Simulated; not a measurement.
# Si2Re, PBE +U with spin-orbit coupling: a self-consistent calculation at fixed positions

Program: an electronic-structure code (development build), plane waves with its own PAW datasets. The cell is strained, with displaced atoms. It was generated, and needn't be a real material.

## Input

Lengths are in Å, energies in eV and positions fractional. Keys for the starting density, mixing and convergence are left out.

```yaml
crystal:
  lattice:
    - [0.00114, 3.135119, 0.047513]
    - [3.14538, 0.001134, 0.014774]
    - [1.55513, 1.510118, -3.851045]
  atoms:
    - { symbol: Si, position: [0.322594, 0.295301, 0.359096] }
    - { symbol: Si, position: [0.713208, 0.715367, 0.644506] }
    - { symbol: Re, position: [0.054946, 0.007303, 0.986621] }
kpoints:
  mp_grid: { grid: [6, 6, 5], shift: [0.0, 0.5, 0.0] }
magnetization:
  noncollinear: true
  spin_orbit: true
scf:
  occupations: { method: cold, width: 0.0679 }
hamiltonian:
  pseudopotentials: { kind: paw_fr }
  xc: pbe
  hubbard:
    projectors: all-electron-ortho-atomic
    sites: [{ species: Re, l: d, u_eff: 3.51 }]
basis:
  ecutwfc: 420
```

## Result

- Free energy: -12162.6442 eV per cell, -4054.2147 eV per atom (its zero depends on the PAW datasets)
- Energy extrapolated to zero smearing: -12162.6441 eV per cell
- Valence electrons: 23
- k-points at the start of the run: 90
- Spin: spinor wavefunctions, with every site's spin moment under 0.01 μB

Electrons near each atom are the smooth valence density's integral over a sphere (radii in Å: Si 1.40, Re 1.40). The spheres may overlap, only waves up to 11 Å⁻¹ are summed, and the values aren't ionic charges.

| Atom | Electrons |
|---|---|
| Si 1 | 4.08 |
| Si 2 | 4.10 |
| Re 3 | 14.09 |

Eigenvalues of the Hubbard occupation matrices (spin and orbital together):

- Re 3 5d: 0.58 0.58 0.60 0.60 0.64 0.64 0.69 0.69 0.73 0.73

Long-wave Fourier components of the smooth valence density, as the integral over the cell of the density times exp(-iG·r), in electrons:

| h k l | d, Å | Re | Im |
|---|---|---|---|
| 0 0 1 | 3.881 | 7.99 | 0.91 |
| 1 0 0 | 2.937 | 6.97 | -2.70 |
| 0 1 0 | 2.925 | 7.62 | -0.36 |
| 0 1 1 | 2.906 | 6.81 | 0.38 |
| 1 0 1 | 2.876 | 6.65 | -1.93 |
| 1 1 1 | 2.221 | 5.66 | -1.73 |
| 1 -1 0 | 2.220 | 5.71 | -1.65 |
| 1 0 -1 | 2.025 | 4.25 | -1.91 |
| 0 1 -1 | 2.007 | 4.49 | -0.59 |
| 0 1 2 | 1.989 | 4.43 | 0.54 |
| 1 0 2 | 1.966 | 4.23 | -0.75 |
| 1 1 0 | 1.951 | 3.95 | -1.64 |
| 0 0 2 | 1.940 | 4.13 | 0.70 |
| 1 -1 -1 | 1.939 | 3.93 | -1.59 |

This state isn't known to be the ground state.
